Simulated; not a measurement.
# Dy3Ge2NiAs2, PBE: a self-consistent calculation at fixed positions

Program: an electronic-structure code (development build), plane waves with its own PAW datasets. The cell is a crystal's, with a point defect. It was generated, and needn't be a real material.

## Input

Lengths are in Å, energies in eV and positions fractional. Keys for the starting density, mixing and convergence are left out.

```yaml
crystal:
  lattice:
    - [7.137368, -0.090724, 0.018556]
    - [-3.647253, 6.384243, 0.043847]
    - [0.01126, 0.037223, 4.386092]
  atoms:
    - { symbol: Dy, position: [0.001521, 0.4035, 0.514258] }
    - { symbol: Dy, position: [0.404199, 0.994019, 0.494773] }
    - { symbol: Dy, position: [0.594682, 0.586529, 0.490962] }
    - { symbol: Ge, position: [0.668609, 0.329766, 0.007887] }
    - { symbol: Ge, position: [0.336581, 0.678031, 0.003042] }
    - { symbol: Ni, position: [0.989327, 0.99527, 0.496173] }
    - { symbol: As, position: [0.239867, 0.239354, 0.997923] }
    - { symbol: As, position: [0.99299, 0.773192, 0.994178] }
kpoints:
  mp_grid: { grid: [3, 3, 4], shift: [0.0, 0.5, 0.0] }
magnetization:
  spin_polarized: false
scf:
  occupations: { method: fermi_dirac }
  lower_state_search: "off"
hamiltonian:
  pseudopotentials: { kind: paw }
  xc: pbe
basis:
  ecutwfc: 420
```

## Result

- Free energy: -55951.4624 eV per cell, -6993.9328 eV per atom (its zero depends on the PAW datasets)
- Energy extrapolated to zero smearing: -55950.2501 eV per cell
- Valence electrons: 136
- k-points at the start of the run: 19
- Spin: not polarised

Electrons near each atom are the smooth valence density's integral over a sphere (radii in Å: Dy 1.40, Ge 1.40, Ni 1.38, As 1.40). The spheres may overlap, only waves up to 11 Å⁻¹ are summed, and the values aren't ionic charges.

| Atom | Electrons |
|---|---|
| Dy 1 | 17.87 |
| Dy 2 | 17.86 |
| Dy 3 | 17.86 |
| Ge 4 | 12.89 |
| Ge 5 | 12.87 |
| Ni 6 | 17.31 |
| As 7 | 13.83 |
| As 8 | 13.85 |

Long-wave Fourier components of the smooth valence density, as its integral over the cell times exp(-iG·r), in electrons:

| h k l | d, Å | Re | Im |
|---|---|---|---|
| 0 1 0 | 6.337 | -3.90 | 0.42 |
| 1 -1 0 | 6.286 | 7.56 | -12.9 |
| 1 0 0 | 6.152 | 6.84 | -11.7 |
| 0 0 1 | 4.386 | -15.0 | -0.57 |
| 1 -2 0 | 3.676 | 6.34 | -19.1 |
| 0 1 1 | 3.635 | -11.8 | -0.87 |
| 1 -1 -1 | 3.603 | -2.60 | -10.2 |
| 1 1 0 | 3.596 | 8.89 | -19.0 |
| 1 0 1 | 3.593 | -3.61 | -8.39 |
| 1 -1 1 | 3.591 | -4.39 | -12.6 |
| 0 1 -1 | 3.578 | -13.0 | 0.66 |
| 2 -1 0 | 3.568 | 22.0 | 9.25 |
| 1 0 -1 | 3.549 | -4.90 | -13.8 |
| 0 2 0 | 3.168 | 5.91 | 4.71 |

This state isn't known to be the ground state.
